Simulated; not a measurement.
# SnTaO3NdC2, r2SCAN: a self-consistent calculation at fixed positions

Program: an electronic-structure code (development build), plane waves with its own PAW datasets. The cell is a stack of two films. It was generated, and needn't be a real material.

## Input

Lengths are in Å, energies in eV and positions fractional. Keys for the starting density, mixing and convergence are left out.

```yaml
crystal:
  lattice:
    - [4.028715, -0.05002, -0.008984]
    - [0.05002, -4.045146, 0.007958]
    - [-0.017541, -0.015538, 7.983295]
  atoms:
    - { symbol: Sn, position: [0.980819, 0.30545, 0.132086] }
    - { symbol: Ta, position: [0.515664, 0.779573, 0.375333] }
    - { symbol: O, position: [0.99705, 0.813919, 0.377327] }
    - { symbol: O, position: [0.472873, 0.78436, 0.116723] }
    - { symbol: O, position: [0.501268, 0.322908, 0.370209] }
    - { symbol: Nd, position: [0.525066, 0.578343, 0.857621] }
    - { symbol: C, position: [0.031976, 0.582976, 0.660021] }
    - { symbol: C, position: [0.485171, 0.055321, 0.659837] }
kpoints:
  mp_grid: { grid: [5, 5, 3], shift: [0.5, 0.0, 0.0] }
magnetization:
  spin_polarized: true
scf:
  occupations: { method: fermi_dirac }
hamiltonian:
  pseudopotentials: { kind: paw }
  xc: r2scan
basis:
  ecutwfc: 500
```

## Result

- Free energy: -25531.8096 eV per cell, -3191.4762 eV per atom (its zero depends on the PAW datasets)
- Energy extrapolated to zero smearing: -25531.7748 eV per cell
- Valence electrons: 67
- k-points at the start of the run: 38
- Spin: collinear
- Total spin moment of the cell: about 2.8 μB

Electrons near each atom are the smooth valence density's integral over a sphere (radii in Å: Sn 1.40, Ta 1.40, O 0.95, Nd 1.40, C 1.06). The spheres may overlap, only waves up to 11 Å⁻¹ are summed, and the values aren't ionic charges. The spin moments are the program's own, from other spheres that don't overlap.

| Atom | Electrons | Spin moment, μB |
|---|---|---|
| Sn 1 | 11.99 | 0.11 |
| Ta 2 | 11.56 | 0.00 |
| O 3 | 5.74 | -0.01 |
| O 4 | 5.68 | 0.00 |
| O 5 | 5.78 | 0.00 |
| Nd 6 | 11.64 | 2.88 |
| C 7 | 3.18 | -1.18 |
| C 8 | 3.26 | 0.65 |

Long-wave Fourier components of the smooth valence density, as its integral over the cell times exp(-iG·r), in electrons:

| h k l | d, Å | Re | Im |
|---|---|---|---|
| 0 0 1 | 7.983 | 0.20 | -13.6 |
| 0 1 0 | 4.044 | -8.55 | 8.69 |
| 1 0 0 | 4.028 | -12.4 | 1.82 |
| 0 0 2 | 3.992 | -4.91 | 6.83 |
| 0 1 1 | 3.614 | -8.09 | -10.1 |
| 1 0 -1 | 3.603 | 2.33 | 4.84 |
| 0 1 -1 | 3.602 | -5.66 | -1.24 |
| 1 0 1 | 3.590 | 3.52 | -3.43 |
| 1 1 0 | 2.890 | 1.13 | -11.8 |
| 0 1 2 | 2.847 | -9.97 | -2.31 |
| 1 0 -2 | 2.842 | 2.58 | 15.1 |
| 0 1 -2 | 2.835 | 13.0 | 3.53 |
| 1 0 2 | 2.829 | -1.40 | -15.1 |
| 1 -1 0 | 2.819 | -0.20 | 9.47 |

This state isn't known to be the ground state. An open f shell has many self-consistent states, and a run often ends in a higher one.
